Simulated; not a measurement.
# SiAu3, a composed functional: a self-consistent calculation at fixed positions

Program: an electronic-structure code (development build), plane waves with its own PAW datasets. The system is an isolated atom, molecule or cluster in a periodic box.

## Input

Lengths are in Å, energies in eV and positions fractional. Keys for the starting density, mixing and convergence are left out.

```yaml
crystal:
  lattice:
    - [13.481602, 0.0, 0.0]
    - [0.0, 13.481602, 0.0]
    - [0.0, 0.0, 13.481602]
  atoms:
    - { symbol: Si, position: [0.5, 0.5, 0.5] }
    - { symbol: Au, position: [0.5, 0.344250734, 0.589756829] }
    - { symbol: Au, position: [0.655749266, 0.5, 0.589756829] }
    - { symbol: Au, position: [0.5, 0.655749266, 0.589756829] }
kpoints:
  mp_grid: { grid: [1, 1, 1], shift: [0.0, 0.0, 0.0] }
magnetization:
  spin_polarized: false
scf:
  occupations: { method: fermi_dirac }
  lower_state_search: "off"
hamiltonian:
  pseudopotentials: { kind: paw }
  xc: { exchange: { b88: 0.52, rpw86: 0.48 }, correlation: vwn5 }
total_charge: -1
basis:
  ecutwfc: 420
```

## Result

- Free energy: -40568.1367 eV per cell, -10142.0342 eV per atom (its zero depends on the PAW datasets)
- Energy extrapolated to zero smearing: -40568.1357 eV per cell
- Valence electrons: 62
- k-points at the start of the run: 1
- Spin: not polarised

Electrons near each atom are the smooth valence density's integral over a sphere (radii in Å: Si 1.40, Au 1.40). The spheres may overlap, only waves up to 11 Å⁻¹ are summed, and the values aren't ionic charges.

| Atom | Electrons |
|---|---|
| Si 1 | 3.20 |
| Au 2 | 17.77 |
| Au 3 | 17.78 |
| Au 4 | 17.77 |

Long-wave Fourier components of the smooth valence density, as its integral over the cell times exp(-iG·r), in electrons:

| h k l | d, Å | Re | Im |
|---|---|---|---|
| 0 0 1 | 13.482 | -51.4 | 30.0 |
| 0 1 0 | 13.482 | -43.4 | 0.00 |
| 1 0 0 | 13.482 | -51.7 | 15.5 |
| 0 1 1 | 9.533 | 36.1 | -20.6 |
| 0 1 -1 | 9.533 | 36.1 | 20.6 |
| 1 0 1 | 9.533 | 34.9 | -37.6 |
| 1 0 -1 | 9.533 | 50.9 | 12.2 |
| 1 1 0 | 9.533 | 34.0 | -15.1 |
| 1 -1 0 | 9.533 | 34.0 | -15.1 |
| 1 1 1 | 7.784 | -20.5 | 28.3 |
| 1 1 -1 | 7.784 | -36.1 | -3.41 |
| 1 -1 1 | 7.784 | -20.5 | 28.3 |
| 1 -1 -1 | 7.784 | -36.1 | -3.41 |
| 0 0 2 | 6.741 | 25.3 | -46.7 |

This state isn't known to be the ground state.
